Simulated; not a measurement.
# BiPd2CoRbClO4, r2SCAN: a self-consistent calculation at fixed positions

Program: an electronic-structure code (development build), plane waves with its own PAW datasets. The cell is a stack of two films. It was generated, and needn't be a real material.

## Input

Lengths are in Å, energies in eV and positions fractional. Keys for the starting density, mixing and convergence are left out.

```yaml
crystal:
  lattice:
    - [5.004578, 0.063956, -0.086892]
    - [2.557676, 4.433985, -0.056276]
    - [-0.154425, -0.02633, 9.055146]
  atoms:
    - { symbol: Bi, position: [0.835737, 0.295328, 0.047859] }
    - { symbol: Pd, position: [0.17705, 0.600449, 0.123498], spin: 1.0 }
    - { symbol: Pd, position: [0.845019, 0.264235, 0.315546], spin: 1.0 }
    - { symbol: Co, position: [0.48268, 0.974666, 0.225081], spin: 3.0 }
    - { symbol: Rb, position: [0.533325, 0.664773, 0.785778] }
    - { symbol: Cl, position: [0.877381, 0.970319, 0.491298] }
    - { symbol: O, position: [0.031687, 0.145906, 0.574305] }
    - { symbol: O, position: [0.015176, 0.655402, 0.56858] }
    - { symbol: O, position: [0.524091, 0.168503, 0.580607] }
    - { symbol: O, position: [0.221096, 0.29432, 0.858208] }
kpoints:
  mp_grid: { grid: [4, 4, 2], shift: [0.0, 0.0, 0.5] }
magnetization:
  spin_polarized: true
scf:
  occupations: { method: gaussian, width: 0.0175 }
hamiltonian:
  pseudopotentials: { kind: paw }
  xc: r2scan
basis:
  ecutwfc: 500
```

## Result

- Free energy: -38134.9693 eV per cell, -3813.4969 eV per atom (its zero depends on the PAW datasets)
- Energy extrapolated to zero smearing: -38134.9690 eV per cell
- Valence electrons: 108
- k-points at the start of the run: 16
- Spin: collinear
- Total spin moment of the cell: about 1.4 μB

Electrons near each atom are the smooth valence density's integral over a sphere (radii in Å: Bi 1.40, Pd 1.40, Co 1.39, Rb 1.40, Cl 1.28, O 0.95). The spheres may overlap, only waves up to 11 Å⁻¹ are summed, and the values aren't ionic charges. The spin moments are the program's own, from other spheres that don't overlap.

| Atom | Electrons | Spin moment, μB |
|---|---|---|
| Bi 1 | 12.85 | -0.01 |
| Pd 2 | 17.06 | -0.06 |
| Pd 3 | 17.45 | 0.07 |
| Co 4 | 15.81 | 2.22 |
| Rb 5 | 7.50 | 0.00 |
| Cl 6 | 7.77 | 0.00 |
| O 7 | 5.66 | 0.00 |
| O 8 | 5.70 | 0.02 |
| O 9 | 5.51 | 0.02 |
| O 10 | 5.31 | -0.87 |

Long-wave Fourier components of the smooth valence density, as its integral over the cell times exp(-iG·r), in electrons:

| h k l | d, Å | Re | Im |
|---|---|---|---|
| 0 0 1 | 9.051 | 4.49 | -27.7 |
| 0 0 2 | 4.526 | -7.15 | -19.1 |
| 0 1 0 | 4.401 | 1.09 | -17.4 |
| 1 1 0 | 4.396 | 4.35 | -3.02 |
| 1 0 0 | 4.302 | 9.16 | 4.93 |
| 1 1 -1 | 4.006 | -0.17 | 0.59 |
| 0 1 -1 | 3.966 | -9.91 | 9.87 |
| 0 1 1 | 3.950 | -22.3 | -3.10 |
| 1 0 -1 | 3.927 | -10.3 | -8.50 |
| 1 1 1 | 3.905 | -3.14 | -6.25 |
| 1 0 1 | 3.845 | 1.66 | -12.5 |
| 1 1 -2 | 3.206 | -7.04 | 9.51 |
| 0 1 -2 | 3.163 | -18.0 | -6.26 |
| 1 0 -2 | 3.161 | 31.6 | 4.78 |

This state isn't known to be the ground state.
